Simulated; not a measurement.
# H4PtNa, a composed functional: a self-consistent calculation at fixed positions

Program: an electronic-structure code (development build), plane waves with its own PAW datasets. The cell is a crystal's, with a point defect. It was generated, and needn't be a real material.

## Input

Lengths are in Å, energies in eV and positions fractional. Keys for the starting density, mixing and convergence are left out.

```yaml
crystal:
  lattice:
    - [-2.6204, 2.733174, 3.364217]
    - [2.638204, -2.623128, 3.29273]
    - [2.660922, 2.66365, -3.278931]
  atoms:
    - { symbol: H, position: [0.226804, 0.22798, 0.472262] }
    - { symbol: H, position: [0.229176, 0.774984, 0.002103] }
    - { symbol: H, position: [0.779564, 0.761179, 0.5228] }
    - { symbol: H, position: [0.795549, 0.229461, 0.007963] }
    - { symbol: Pt, position: [0.985497, 0.975682, 0.993797] }
    - { symbol: Na, position: [0.725756, 0.252434, 0.507829] }
kpoints:
  mp_grid: { grid: [4, 4, 5], shift: [0.5, 0.0, 0.0] }
magnetization:
  spin_polarized: false
scf:
  occupations: { method: fermi_dirac }
  lower_state_search: "off"
hamiltonian:
  pseudopotentials: { kind: paw }
  xc:
    exchange: { pbe: { weight: 1.0, kappa: 0.665, mu: 0.1422 } }
    correlation: pbe
basis:
  ecutwfc: 420
```

## Result

- Free energy: -13933.4820 eV per cell, -2322.2470 eV per atom (its zero depends on the PAW datasets)
- Energy extrapolated to zero smearing: -13933.3975 eV per cell
- Valence electrons: 31
- k-points at the start of the run: 40
- Spin: not polarised

Electrons near each atom are the smooth valence density's integral over a sphere (radii in Å: H 0.66, Pt 1.40, Na 1.40). The spheres may overlap, only waves up to 11 Å⁻¹ are summed, and the values aren't ionic charges.

| Atom | Electrons |
|---|---|
| H 1 | 0.57 |
| H 2 | 0.64 |
| H 3 | 0.59 |
| H 4 | 0.64 |
| Pt 5 | 17.03 |
| Na 6 | 8.24 |

Long-wave Fourier components of the smooth valence density, as its integral over the cell times exp(-iG·r), in electrons:

| h k l | d, Å | Re | Im |
|---|---|---|---|
| 1 0 0 | 4.258 | 13.3 | 8.53 |
| 0 1 0 | 4.155 | 13.8 | -5.30 |
| 1 0 -1 | 4.135 | 15.4 | -6.54 |
| 0 1 -1 | 4.126 | 13.6 | 8.87 |
| 0 0 1 | 3.809 | 5.67 | 0.80 |
| 1 -1 0 | 3.752 | 5.74 | -1.98 |
| 1 1 -1 | 3.327 | 7.58 | 1.00 |
| 1 -1 1 | 2.697 | 13.8 | 0.68 |
| 1 -1 -1 | 2.649 | 13.3 | 0.52 |
| 1 1 0 | 2.539 | 14.9 | 2.89 |
| 2 0 -1 | 2.513 | 14.6 | 3.46 |
| 1 1 -2 | 2.474 | 14.6 | 2.84 |
| 0 2 -1 | 2.466 | 14.5 | 2.46 |
| 1 0 1 | 2.296 | 8.24 | -4.80 |

This state isn't known to be the ground state.
